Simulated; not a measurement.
# SnLiMgPd, r2SCAN: a self-consistent calculation at fixed positions

Program: an electronic-structure code (development build), plane waves with its own PAW datasets. The cell matches entry 7221473 of the Crystallography Open Database, at 1.030 times its volume per atom.

## Input

Lengths are in Å, energies in eV and positions fractional. Keys for the starting density, mixing and convergence are left out.

```yaml
crystal:
  lattice:
    - [0.0, 3.24202119, 3.24202119]
    - [3.24202119, 0.0, 3.24202119]
    - [3.24202119, 3.24202119, 0.0]
  atoms:
    - { symbol: Sn, position: [0.0, 0.0, 0.0] }
    - { symbol: Li, position: [0.75, 0.75, 0.75] }
    - { symbol: Mg, position: [0.5, 0.5, 0.5] }
    - { symbol: Pd, position: [0.25, 0.25, 0.25] }
kpoints:
  mp_grid: { grid: [5, 5, 5], shift: [0.0, 0.0, 0.0] }
magnetization:
  spin_polarized: false
scf:
  occupations: { method: fermi_dirac }
  lower_state_search: "off"
hamiltonian:
  pseudopotentials: { kind: paw }
  xc: r2scan
basis:
  ecutwfc: 500
```

## Result

- Free energy: -15158.3629 eV per cell, -3789.5907 eV per atom (its zero depends on the PAW datasets)
- Energy extrapolated to zero smearing: -15158.3492 eV per cell
- Valence electrons: 45
- k-points at the start of the run: 10
- Spin: not polarised

Electrons near each atom are the smooth valence density's integral over a sphere (radii in Å: Sn 1.40, Li 1.40, Mg 1.40, Pd 1.40). The spheres may overlap, only waves up to 11 Å⁻¹ are summed, and the values aren't ionic charges.

| Atom | Electrons |
|---|---|
| Sn 1 | 12.35 |
| Li 2 | 2.81 |
| Mg 3 | 8.95 |
| Pd 4 | 17.41 |

Long-wave Fourier components of the smooth valence density, as its integral over the cell times exp(-iG·r), in electrons:

| h k l | d, Å | Re | Im |
|---|---|---|---|
| 1 1 1 | 3.744 | 1.90 | 11.5 |
| 0 0 1 | 3.744 | 1.90 | -11.5 |
| 0 1 0 | 3.744 | 1.90 | -11.5 |
| 1 0 0 | 3.744 | 1.90 | -11.5 |
| 0 1 1 | 3.242 | 1.71 | 0.00 |
| 1 0 1 | 3.242 | 1.71 | 0.00 |
| 1 1 0 | 3.242 | 1.71 | 0.00 |
| 1 1 2 | 2.292 | 22.8 | 0.00 |
| 1 2 1 | 2.292 | 22.8 | 0.00 |
| 1 -1 0 | 2.292 | 22.8 | 0.00 |
| 2 1 1 | 2.292 | 22.8 | 0.00 |
| 0 1 -1 | 2.292 | 22.8 | 0.00 |
| 1 0 -1 | 2.292 | 22.8 | 0.00 |
| 1 2 2 | 1.955 | -0.63 | -5.62 |

This state isn't known to be the ground state.
